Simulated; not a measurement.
# Gd4Sn2S10, PBE: a self-consistent calculation at fixed positions

Program: an electronic-structure code (development build), plane waves with its own PAW datasets. The cell matches entry 2104055 of the Crystallography Open Database, at 1.035 times its volume per atom.

## Input

Lengths are in Å, energies in eV and positions fractional. Keys for the starting density, mixing and convergence are left out.

```yaml
crystal:
  lattice:
    - [7.82138, 0.0, 0.0]
    - [0.0, 11.419032, 0.0]
    - [0.0, 0.0, 3.865378]
  atoms:
    - { symbol: Gd, position: [0.46231, 0.17255, 0.5] }
    - { symbol: Gd, position: [0.53769, 0.82745, 0.5] }
    - { symbol: Gd, position: [0.96231, 0.32745, 0.5] }
    - { symbol: Gd, position: [0.03769, 0.67255, 0.5] }
    - { symbol: Sn, position: [0.0, 0.0, 0.0] }
    - { symbol: Sn, position: [0.5, 0.5, 0.0] }
    - { symbol: S, position: [0.827, 0.09066, 0.5] }
    - { symbol: S, position: [0.173, 0.90934, 0.5] }
    - { symbol: S, position: [0.327, 0.40934, 0.5] }
    - { symbol: S, position: [0.673, 0.59066, 0.5] }
    - { symbol: S, position: [0.1701, 0.19536, 0.0] }
    - { symbol: S, position: [0.8299, 0.80464, 0.0] }
    - { symbol: S, position: [0.6701, 0.30464, 0.0] }
    - { symbol: S, position: [0.3299, 0.69536, 0.0] }
    - { symbol: S, position: [0.5, 0.0, 0.0] }
    - { symbol: S, position: [0.0, 0.5, 0.0] }
kpoints:
  mp_grid: { grid: [3, 2, 5], shift: [0.0, 0.5, 0.0] }
magnetization:
  spin_polarized: false
scf:
  occupations: { method: fermi_dirac }
  lower_state_search: "off"
hamiltonian:
  pseudopotentials: { kind: paw }
  xc: pbe
basis:
  ecutwfc: 420
```

## Result

- Free energy: -58391.4618 eV per cell, -3649.4664 eV per atom (its zero depends on the PAW datasets)
- Energy extrapolated to zero smearing: -58389.7991 eV per cell
- Valence electrons: 160
- k-points at the start of the run: 6
- Spin: not polarised

Electrons near each atom are the smooth valence density's integral over a sphere (radii in Å: Gd 1.40, Sn 1.40, S 1.32). The spheres may overlap, only waves up to 11 Å⁻¹ are summed, and the values aren't ionic charges.

| Atom | Electrons |
|---|---|
| Gd 1 | 15.76 |
| Gd 2 | 15.76 |
| Gd 3 | 15.76 |
| Gd 4 | 15.76 |
| Sn 5 | 12.21 |
| Sn 6 | 12.21 |
| S 7 | 5.32 |
| S 8 | 5.32 |
| S 9 | 5.32 |
| S 10 | 5.32 |
| S 11 | 5.32 |
| S 12 | 5.32 |
| S 13 | 5.32 |
| S 14 | 5.32 |
| S 15 | 5.35 |
| S 16 | 5.35 |

Long-wave Fourier components of the smooth valence density, as its integral over the cell times exp(-iG·r), in electrons:

| h k l | d, Å | Re | Im |
|---|---|---|---|
| 1 1 0 | 6.453 | -3.13 | 0.00 |
| 1 -1 0 | 6.453 | -3.13 | 0.00 |
| 0 2 0 | 5.710 | -7.69 | 0.00 |
| 1 2 0 | 4.612 | -6.46 | 0.00 |
| 1 -2 0 | 4.612 | 6.46 | 0.00 |
| 2 0 0 | 3.911 | 55.7 | 0.00 |
| 0 0 1 | 3.865 | -23.4 | 0.00 |
| 2 1 0 | 3.700 | 14.6 | 0.00 |
| 2 -1 0 | 3.700 | -14.6 | 0.00 |
| 1 3 0 | 3.423 | 50.0 | 0.00 |
| 1 -3 0 | 3.423 | 50.0 | 0.00 |
| 1 1 1 | 3.316 | 29.0 | 0.00 |
| 1 1 -1 | 3.316 | 29.0 | 0.00 |
| 1 -1 1 | 3.316 | 29.0 | 0.00 |

This state isn't known to be the ground state.
